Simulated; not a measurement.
# Ag2I2Li2SnZn, r2SCAN: a self-consistent calculation at fixed positions

Program: an electronic-structure code (development build), plane waves with its own PAW datasets. The cell is a stack of two films. It was generated, and needn't be a real material.

## Input

Lengths are in Å, energies in eV and positions fractional. Keys for the starting density, mixing and convergence are left out.

```yaml
crystal:
  lattice:
    - [4.56469, 0.051406, -0.06558]
    - [2.326864, 3.940012, -0.102794]
    - [-0.165469, -0.203957, 11.502629]
  atoms:
    - { symbol: Ag, position: [0.565819, 0.965669, 0.118795] }
    - { symbol: Ag, position: [0.88838, 0.326361, 0.426718] }
    - { symbol: I, position: [0.865731, 0.275231, 0.190018] }
    - { symbol: I, position: [0.220289, 0.631955, 0.506589] }
    - { symbol: Li, position: [0.980994, 0.37311, 0.671887] }
    - { symbol: Li, position: [0.634159, 0.061786, 0.85686] }
    - { symbol: Sn, position: [0.947652, 0.379923, 0.918898] }
    - { symbol: Zn, position: [0.302209, 0.717512, 0.750631] }
kpoints:
  mp_grid: { grid: [5, 5, 2], shift: [0.5, 0.5, 0.0] }
magnetization:
  spin_polarized: false
scf:
  occupations: { method: gaussian, width: 0.0353 }
  lower_state_search: "off"
hamiltonian:
  pseudopotentials: { kind: paw }
  xc: r2scan
basis:
  ecutwfc: 500
```

## Result

- Free energy: -40038.4266 eV per cell, -5004.8033 eV per atom (its zero depends on the PAW datasets)
- Energy extrapolated to zero smearing: -40038.4265 eV per cell
- Valence electrons: 104
- k-points at the start of the run: 26
- Spin: not polarised

Electrons near each atom are the smooth valence density's integral over a sphere (radii in Å: Ag 1.40, I 1.40, Li 1.40, Sn 1.40, Zn 1.40). The spheres may overlap, only waves up to 11 Å⁻¹ are summed, and the values aren't ionic charges.

| Atom | Electrons |
|---|---|
| Ag 1 | 18.07 |
| Ag 2 | 18.10 |
| I 3 | 15.22 |
| I 4 | 15.16 |
| Li 5 | 2.62 |
| Li 6 | 2.76 |
| Sn 7 | 12.17 |
| Zn 8 | 11.05 |

Long-wave Fourier components of the smooth valence density, as its integral over the cell times exp(-iG·r), in electrons:

| h k l | d, Å | Re | Im |
|---|---|---|---|
| 0 0 1 | 11.494 | -0.99 | -12.2 |
| 0 0 2 | 5.747 | 8.75 | -3.81 |
| 1 1 0 | 3.979 | 6.73 | -20.9 |
| 0 1 0 | 3.912 | -11.2 | -12.7 |
| 1 0 0 | 3.904 | 15.0 | 8.53 |
| 0 0 3 | 3.831 | -34.2 | -18.3 |
| 1 1 -1 | 3.811 | -13.4 | -10.7 |
| 0 1 -1 | 3.744 | 38.4 | 5.45 |
| 1 1 1 | 3.712 | -29.2 | 3.34 |
| 1 0 -1 | 3.704 | -35.4 | 15.3 |
| 1 0 1 | 3.689 | 9.86 | 13.2 |
| 0 1 1 | 3.664 | 0.49 | -14.9 |
| 1 1 -2 | 3.338 | -19.7 | -2.53 |
| 0 1 -2 | 3.288 | -20.3 | 16.9 |

This state isn't known to be the ground state.
